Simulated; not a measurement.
# Br4F4K4, PBE: a self-consistent calculation at fixed positions

Program: an electronic-structure code (development build), plane waves with its own PAW datasets. The cell is disordered. It was generated, and needn't be a real material.

## Input

Lengths are in Å, energies in eV and positions fractional. Keys for the starting density, mixing and convergence are left out.

```yaml
crystal:
  lattice:
    - [7.105846, 0.022414, 0.970693]
    - [0.986803, 7.454588, -2.027823]
    - [-1.450873, -0.749617, 6.488221]
  atoms:
    - { symbol: Br, position: [0.416095, 0.026627, 0.03242] }
    - { symbol: Br, position: [0.24265, 0.602868, 0.480968] }
    - { symbol: Br, position: [0.140796, 0.002129, 0.48298] }
    - { symbol: Br, position: [0.602736, 0.621092, 0.823953] }
    - { symbol: F, position: [0.770393, 0.487928, 0.056946] }
    - { symbol: F, position: [0.459538, 0.32523, 0.309341] }
    - { symbol: F, position: [0.399818, 0.883187, 0.647793] }
    - { symbol: F, position: [0.48602, 0.541201, 0.236932] }
    - { symbol: K, position: [0.163237, 0.38703, 0.9415] }
    - { symbol: K, position: [0.696228, 0.876469, 0.367829] }
    - { symbol: K, position: [0.980974, 0.878829, 0.894502] }
    - { symbol: K, position: [0.867057, 0.353327, 0.408914] }
kpoints:
  mp_grid: { grid: [3, 3, 3], shift: [0.0, 0.5, 0.5] }
magnetization:
  spin_polarized: false
scf:
  occupations: { method: fermi_dirac }
  lower_state_search: "off"
hamiltonian:
  pseudopotentials: { kind: paw }
  xc: pbe
basis:
  ecutwfc: 420
```

## Result

- Free energy: -20518.5029 eV per cell, -1709.8752 eV per atom (its zero depends on the PAW datasets)
- Energy extrapolated to zero smearing: -20518.3397 eV per cell
- Valence electrons: 92
- k-points at the start of the run: 14
- Spin: not polarised

Electrons near each atom are the smooth valence density's integral over a sphere (radii in Å: Br 1.40, F 0.96, K 1.40). The spheres may overlap, only waves up to 11 Å⁻¹ are summed, and the values aren't ionic charges.

| Atom | Electrons |
|---|---|
| Br 1 | 5.87 |
| Br 2 | 5.91 |
| Br 3 | 6.03 |
| Br 4 | 5.90 |
| F 5 | 6.58 |
| F 6 | 6.53 |
| F 7 | 6.58 |
| F 8 | 6.55 |
| K 9 | 7.80 |
| K 10 | 7.80 |
| K 11 | 7.80 |
| K 12 | 7.80 |

Long-wave Fourier components of the smooth valence density, as its integral over the cell times exp(-iG·r), in electrons:

| h k l | d, Å | Re | Im |
|---|---|---|---|
| 0 1 0 | 7.165 | -8.17 | 5.97 |
| 1 0 0 | 7.131 | -9.61 | -2.32 |
| 0 0 1 | 6.160 | -1.40 | -9.64 |
| 0 1 -1 | 5.923 | 4.33 | -12.9 |
| 1 1 0 | 5.230 | 1.12 | -10.9 |
| 1 -1 0 | 4.895 | 6.66 | -1.71 |
| 1 1 -1 | 4.811 | -15.4 | 4.32 |
| 1 0 -1 | 4.787 | -5.72 | -6.02 |
| 1 0 1 | 4.546 | 10.5 | 12.3 |
| 1 -1 1 | 4.338 | 7.34 | -12.9 |
| 0 1 1 | 3.979 | -16.9 | 8.80 |
| 0 2 -1 | 3.790 | 6.22 | 1.05 |
| 0 2 0 | 3.583 | 16.4 | 22.9 |
| 2 0 0 | 3.565 | 3.41 | 4.71 |

This state isn't known to be the ground state.
